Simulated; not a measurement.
# O8Li4Ni4Cl4, PBE +U: a self-consistent calculation at fixed positions

Program: an electronic-structure code (development build), plane waves with its own PAW datasets. The cell is a known structure type with other elements put in, at an estimated volume. It was generated, and needn't be a real material.

## Input

Lengths are in Å, energies in eV and positions fractional. Keys for the starting density, mixing and convergence are left out.

```yaml
crystal:
  lattice:
    - [0.0, 3.5940548, 0.0]
    - [9.38792004, -3.5940548, 0.0]
    - [1.91364616, 0.0, -7.9525696]
  atoms:
    - { symbol: O, position: [0.6815, 0.1815, 0.9461] }
    - { symbol: O, position: [0.6815, 0.6815, 0.9461] }
    - { symbol: O, position: [0.3185, 0.3185, 0.0539] }
    - { symbol: O, position: [0.3185, 0.8185, 0.0539] }
    - { symbol: Li, position: [0.6079, 0.1079, 0.7065] }
    - { symbol: Li, position: [0.6079, 0.6079, 0.7065] }
    - { symbol: Li, position: [0.3921, 0.3921, 0.2935] }
    - { symbol: Li, position: [0.3921, 0.8921, 0.2935] }
    - { symbol: Ni, position: [0.1372, 0.1372, 0.9999] }
    - { symbol: Ni, position: [0.1372, 0.6372, 0.9999] }
    - { symbol: Ni, position: [0.8628, 0.3628, 0.0001] }
    - { symbol: Ni, position: [0.8628, 0.8628, 0.0001] }
    - { symbol: Cl, position: [0.3354, 0.3354, 0.6245] }
    - { symbol: Cl, position: [0.3354, 0.8354, 0.6245] }
    - { symbol: Cl, position: [0.6646, 0.1646, 0.3755] }
    - { symbol: Cl, position: [0.6646, 0.6646, 0.3755] }
    - { symbol: O, position: [0.0253, 0.0253, 0.8367] }
    - { symbol: O, position: [0.0253, 0.5253, 0.8367] }
    - { symbol: O, position: [0.9747, 0.4747, 0.1633] }
    - { symbol: O, position: [0.9747, 0.9747, 0.1633] }
kpoints:
  mp_grid: { grid: [5, 2, 3], shift: [0.5, 0.5, 0.5] }
magnetization:
  spin_polarized: true
scf:
  occupations: { method: fermi_dirac }
hamiltonian:
  pseudopotentials: { kind: paw }
  xc: pbe
  hubbard:
    projectors: all-electron-ortho-atomic
    sites: [{ species: Ni, l: d, u_eff: 4.96 }]
basis:
  ecutwfc: 420
```

## Result

- Free energy: -33022.4379 eV per cell, -1651.1219 eV per atom (its zero depends on the PAW datasets)
- Energy extrapolated to zero smearing: -33022.2427 eV per cell
- Valence electrons: 160
- k-points at the start of the run: 15
- Spin: collinear
- Total spin moment of the cell: about 0.5 μB

Electrons near each atom are the smooth valence density's integral over a sphere (radii in Å: O 0.95, Li 1.40, Ni 1.38, Cl 1.28). The spheres may overlap, only waves up to 11 Å⁻¹ are summed, and the values aren't ionic charges. The spin moments are the program's own, from other spheres that don't overlap.

| Atom | Electrons | Spin moment, μB |
|---|---|---|
| O 1 | 5.66 | -0.18 |
| O 2 | 5.66 | -0.18 |
| O 3 | 5.66 | -0.18 |
| O 4 | 5.66 | -0.18 |
| Li 5 | 2.76 | 0.00 |
| Li 6 | 2.76 | 0.00 |
| Li 7 | 2.76 | 0.00 |
| Li 8 | 2.76 | 0.00 |
| Ni 9 | 18.93 | 0.85 |
| Ni 10 | 18.93 | 0.85 |
| Ni 11 | 18.93 | 0.85 |
| Ni 12 | 18.93 | 0.85 |
| Cl 13 | 6.09 | -0.27 |
| Cl 14 | 6.09 | -0.27 |
| Cl 15 | 6.09 | -0.27 |
| Cl 16 | 6.09 | -0.27 |
| O 17 | 5.60 | -0.27 |
| O 18 | 5.60 | -0.27 |
| O 19 | 5.60 | -0.27 |
| O 20 | 5.60 | -0.27 |

Long-wave Fourier components of the smooth valence density, as its integral over the cell times exp(-iG·r), in electrons:

| h k l | d, Å | Re | Im |
|---|---|---|---|
| 0 0 1 | 7.953 | 80.9 | 0.00 |
| 0 2 0 | 4.564 | -11.1 | 0.00 |
| 0 2 1 | 4.431 | 1.10 | 0.00 |
| 0 0 2 | 3.976 | 58.8 | 0.00 |
| 0 2 -1 | 3.610 | -12.5 | 0.00 |
| 0 2 2 | 3.420 | -3.17 | 0.00 |
| 1 0 0 | 3.344 | 33.0 | 0.00 |
| 1 -2 0 | 3.344 | 33.0 | 0.00 |
| 1 0 1 | 3.182 | 46.4 | 0.00 |
| 1 -2 -1 | 3.182 | 46.4 | 0.00 |
| 1 0 -1 | 2.992 | 42.4 | 0.00 |
| 1 -2 1 | 2.992 | 42.4 | 0.00 |
| 0 2 -2 | 2.701 | -44.1 | 0.00 |
| 1 0 2 | 2.675 | 10.1 | 0.00 |

This state isn't known to be the ground state.
